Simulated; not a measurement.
# In4Sb2Bi2, a composed functional: a self-consistent calculation at fixed positions

Program: an electronic-structure code (development build), plane waves with its own PAW datasets. The cell is a known structure type with other elements put in, at an estimated volume. It was generated, and needn't be a real material.

## Input

Lengths are in Å, energies in eV and positions fractional. Keys for the starting density, mixing and convergence are left out.

```yaml
crystal:
  lattice:
    - [3.873216, 4.686639, 0.0]
    - [3.873216, -4.686639, 0.0]
    - [-1.886981, 0.0, -5.719104]
  atoms:
    - { symbol: In, position: [0.961, 0.961, 0.462] }
    - { symbol: In, position: [0.551, 0.551, 0.472] }
    - { symbol: In, position: [0.173, 0.661, 0.124] }
    - { symbol: In, position: [0.661, 0.173, 0.124] }
    - { symbol: Sb, position: [0.12, 0.12, 0.0] }
    - { symbol: Sb, position: [0.641, 0.641, 0.022] }
    - { symbol: Bi, position: [0.505, 0.057, 0.58] }
    - { symbol: Bi, position: [0.057, 0.505, 0.58] }
kpoints:
  mp_grid: { grid: [2, 2, 2], shift: [0, 0, 0] }
magnetization:
  spin_polarized: false
scf:
  occupations: { method: fermi_dirac }
hamiltonian:
  pseudopotentials: { kind: paw }
  xc:
    exchange: pbe
    correlation: pbe
    exx: { coeff: 0.182, omega: 0.188 }
basis:
  ecutwfc: 420
```

## Result

The hybrid ran on the mesh above. Its free energy and density were then corrected to a 3×3×3 mesh, by adding the change that a PBE run showed between the two meshes.

- Free energy: -60174.5594 eV per cell, -7521.8199 eV per atom (its zero depends on the PAW datasets)
- Valence electrons: 112
- k-points at the start of the run: 6
- Spin: not polarised

Electrons near each atom are the smooth valence density's integral over a sphere (radii in Å: In 1.40, Sb 1.40, Bi 1.40). The spheres may overlap, only waves up to 11 Å⁻¹ are summed, and the values aren't ionic charges.

| Atom | Electrons |
|---|---|
| In 1 | 11.48 |
| In 2 | 11.49 |
| In 3 | 11.45 |
| In 4 | 11.45 |
| Sb 5 | 13.00 |
| Sb 6 | 13.07 |
| Bi 7 | 12.82 |
| Bi 8 | 12.82 |

Long-wave Fourier components of the smooth valence density, as its integral over the cell times exp(-iG·r), in electrons:

| h k l | d, Å | Re | Im |
|---|---|---|---|
| 0 1 0 | 5.787 | -0.04 | 2.91 |
| 1 0 0 | 5.787 | -0.04 | 2.91 |
| 0 0 1 | 5.719 | -2.10 | -9.75 |
| 1 -1 0 | 4.687 | 2.33 | 0.00 |
| 0 1 -1 | 4.686 | -2.57 | -2.18 |
| 1 0 -1 | 4.686 | -2.57 | -2.18 |
| 1 1 0 | 3.678 | 4.66 | 0.98 |
| 1 1 -1 | 3.659 | -0.02 | 2.88 |
| 0 1 1 | 3.643 | 4.40 | -1.04 |
| 1 0 1 | 3.643 | 4.40 | -1.04 |
| 1 -1 -1 | 3.625 | 6.44 | 1.35 |
| 1 -1 1 | 3.625 | 6.44 | -1.35 |
| 0 2 0 | 2.893 | 17.0 | -35.9 |
| 2 0 0 | 2.893 | 17.0 | -35.9 |

This state isn't known to be the ground state.
